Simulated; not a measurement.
# SrPrO3, r2SCAN +U with spin-orbit coupling: a self-consistent calculation at fixed positions

Program: an electronic-structure code (development build), plane waves with its own PAW datasets. The cell is a known structure type with other elements put in, at an estimated volume. It was generated, and needn't be a real material.

## Input

Lengths are in Å, energies in eV and positions fractional. Keys for the starting density, mixing and convergence are left out.

```yaml
crystal:
  lattice:
    - [4.229422, 0.0, 0.0]
    - [0.0, 4.229422, 0.0]
    - [0.0, 0.0, 4.229422]
  atoms:
    - { symbol: Sr, position: [0.0, 0.0, 0.0] }
    - { symbol: Pr, position: [0.5, 0.5, 0.5], spin: 2, spin_axis: [-0.99126, 0.10558, 0.07914] }
    - { symbol: O, position: [0.5, 0.0, 0.5] }
    - { symbol: O, position: [0.0, 0.5, 0.5] }
    - { symbol: O, position: [0.5, 0.5, 0.0] }
kpoints:
  mp_grid: { grid: [4, 4, 4], shift: [0.0, 0.0, 0.0] }
magnetization:
  noncollinear: true
  spin_orbit: true
scf:
  occupations: { method: fermi_dirac }
hamiltonian:
  pseudopotentials: { kind: paw_fr }
  xc: r2scan
  hubbard:
    projectors: all-electron-ortho-atomic
    sites: [{ species: Pr, l: f, u_eff: 6.42 }]
basis:
  ecutwfc: 500
```

## Result

- Free energy: -12194.4474 eV per cell, -2438.8895 eV per atom (its zero depends on the PAW datasets)
- Energy extrapolated to zero smearing: -12194.4474 eV per cell
- Valence electrons: 41
- k-points at the start of the run: 36
- Spin: spinor wavefunctions
- Total spin moment of the cell: about (-1.0, 0.1, 0.1) μB

Electrons near each atom are the smooth valence density's integral over a sphere (radii in Å: Sr 1.40, Pr 1.40, O 0.95). The spheres may overlap, only waves up to 11 Å⁻¹ are summed, and the values aren't ionic charges. The spin moments are the program's own, under a smooth weight round each atom that overlaps its neighbours', so an atom can show some of a neighbour's spin and they needn't add up to the total.

| Atom | Electrons | Spin moment (x, y, z), μB |
|---|---|---|
| Sr 1 | 7.92 | 0.00, 0.00, 0.00 |
| Pr 2 | 11.02 | -1.03, 0.11, 0.08 |
| O 3 | 5.79 | 0.01, 0.00, 0.00 |
| O 4 | 5.79 | 0.01, 0.00, 0.00 |
| O 5 | 5.79 | 0.01, 0.00, 0.00 |

Eigenvalues of the Hubbard occupation matrices (spin and orbital together):

- Pr 2 4f: 0.00 0.03 0.03 0.03 0.03 0.03 0.03 0.09 0.09 0.10 0.14 0.15 0.16 0.99

Long-wave Fourier components of the smooth valence density, as its integral over the cell times exp(-iG·r), in electrons:

| h k l | d, Å | Re | Im |
|---|---|---|---|
| 0 0 1 | 4.229 | -7.12 | 0.00 |
| 0 1 0 | 4.229 | -7.12 | 0.00 |
| 1 0 0 | 4.229 | -7.12 | 0.00 |
| 0 1 1 | 2.991 | 5.48 | 0.00 |
| 0 1 -1 | 2.991 | 5.48 | 0.00 |
| 1 0 1 | 2.991 | 5.48 | 0.00 |
| 1 0 -1 | 2.991 | 5.48 | 0.00 |
| 1 1 0 | 2.991 | 5.48 | 0.00 |
| 1 -1 0 | 2.991 | 5.48 | 0.00 |
| 1 1 1 | 2.442 | 11.3 | 0.00 |
| 1 1 -1 | 2.442 | 11.3 | 0.00 |
| 1 -1 1 | 2.442 | 11.3 | 0.00 |
| 1 -1 -1 | 2.442 | 11.3 | 0.00 |
| 0 0 2 | 2.115 | 15.2 | 0.00 |

This state isn't known to be the ground state. An open f shell has many self-consistent states, and a run often ends in a higher one.
